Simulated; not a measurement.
# Ag2Si2LaSr2F2Bi2S4, a composed functional: a self-consistent calculation at fixed positions

Program: an electronic-structure code (development build), plane waves with its own PAW datasets. The cell is a stack of two films. It was generated, and needn't be a real material.

## Input

Lengths are in Å, energies in eV and positions fractional. Keys for the starting density, mixing and convergence are left out.

```yaml
crystal:
  lattice:
    - [4.396196, -0.013131, 0.026128]
    - [-0.013131, 4.164011, 0.02954]
    - [0.117675, 0.133044, 19.177553]
  atoms:
    - { symbol: Ag, position: [0.906278, 0.154536, 0.112649] }
    - { symbol: Ag, position: [0.407209, 0.648032, 0.110837] }
    - { symbol: Si, position: [0.410147, 0.135501, 0.03475] }
    - { symbol: Si, position: [0.92534, 0.633521, 0.189633] }
    - { symbol: La, position: [0.402608, 0.144337, 0.263274] }
    - { symbol: Sr, position: [0.364584, 0.500257, 0.5657] }
    - { symbol: Sr, position: [0.834426, 0.99492, 0.424984] }
    - { symbol: F, position: [0.848323, 0.507341, 0.499249] }
    - { symbol: F, position: [0.356896, 0.016527, 0.496309] }
    - { symbol: Bi, position: [0.355971, 0.505742, 0.934349] }
    - { symbol: Bi, position: [0.857923, 0.999331, 0.750652] }
    - { symbol: S, position: [0.343687, 0.491431, 0.762616] }
    - { symbol: S, position: [0.854821, 0.985357, 0.926503] }
    - { symbol: S, position: [0.33647, 0.500491, 0.365865] }
    - { symbol: S, position: [0.851775, 0.018799, 0.625515] }
kpoints:
  mp_grid: { grid: [4, 4, 1], shift: [0.0, 0.5, 0.5] }
magnetization:
  spin_polarized: false
scf:
  occupations: { method: fermi_dirac, width: 0.0113 }
  lower_state_search: "off"
hamiltonian:
  pseudopotentials: { kind: paw }
  xc: { exchange: { rpbe: 0.79, slater: 0.21 }, correlation: vwn5 }
basis:
  ecutwfc: 420
```

## Result

- Free energy: -60040.2038 eV per cell, -4002.6803 eV per atom (its zero depends on the PAW datasets)
- Energy extrapolated to zero smearing: -60040.2038 eV per cell
- Valence electrons: 145
- k-points at the start of the run: 8
- Spin: not polarised

Electrons near each atom are the smooth valence density's integral over a sphere (radii in Å: Ag 1.40, Si 1.40, La 1.40, Sr 1.40, F 0.96, Bi 1.40, S 1.32). The spheres may overlap, only waves up to 11 Å⁻¹ are summed, and the values aren't ionic charges.

| Atom | Electrons |
|---|---|
| Ag 1 | 18.20 |
| Ag 2 | 18.22 |
| Si 3 | 3.37 |
| Si 4 | 3.29 |
| La 5 | 8.29 |
| Sr 6 | 8.00 |
| Sr 7 | 8.00 |
| F 8 | 6.74 |
| F 9 | 6.75 |
| Bi 10 | 12.76 |
| Bi 11 | 12.66 |
| S 12 | 5.20 |
| S 13 | 5.19 |
| S 14 | 5.48 |
| S 15 | 5.43 |

Long-wave Fourier components of the smooth valence density, as its integral over the cell times exp(-iG·r), in electrons:

| h k l | d, Å | Re | Im |
|---|---|---|---|
| 0 0 1 | 19.175 | 12.7 | -11.2 |
| 0 0 2 | 9.588 | 14.9 | -21.6 |
| 0 0 3 | 6.392 | -21.6 | -22.7 |
| 0 0 4 | 4.794 | -7.23 | 1.28 |
| 1 0 0 | 4.396 | -5.91 | -3.54 |
| 1 0 1 | 4.296 | -10.1 | 0.66 |
| 1 0 -1 | 4.273 | 2.75 | -12.8 |
| 0 1 0 | 4.164 | 2.90 | -5.24 |
| 0 1 1 | 4.081 | -9.67 | 2.40 |
| 0 1 -1 | 4.057 | -2.22 | -1.42 |
| 1 0 2 | 4.014 | -2.50 | -9.45 |
| 1 0 -2 | 3.978 | -9.98 | -2.65 |
| 0 1 2 | 3.839 | -12.6 | 1.16 |
| 0 0 5 | 3.835 | -33.0 | 29.3 |

This state isn't known to be the ground state.
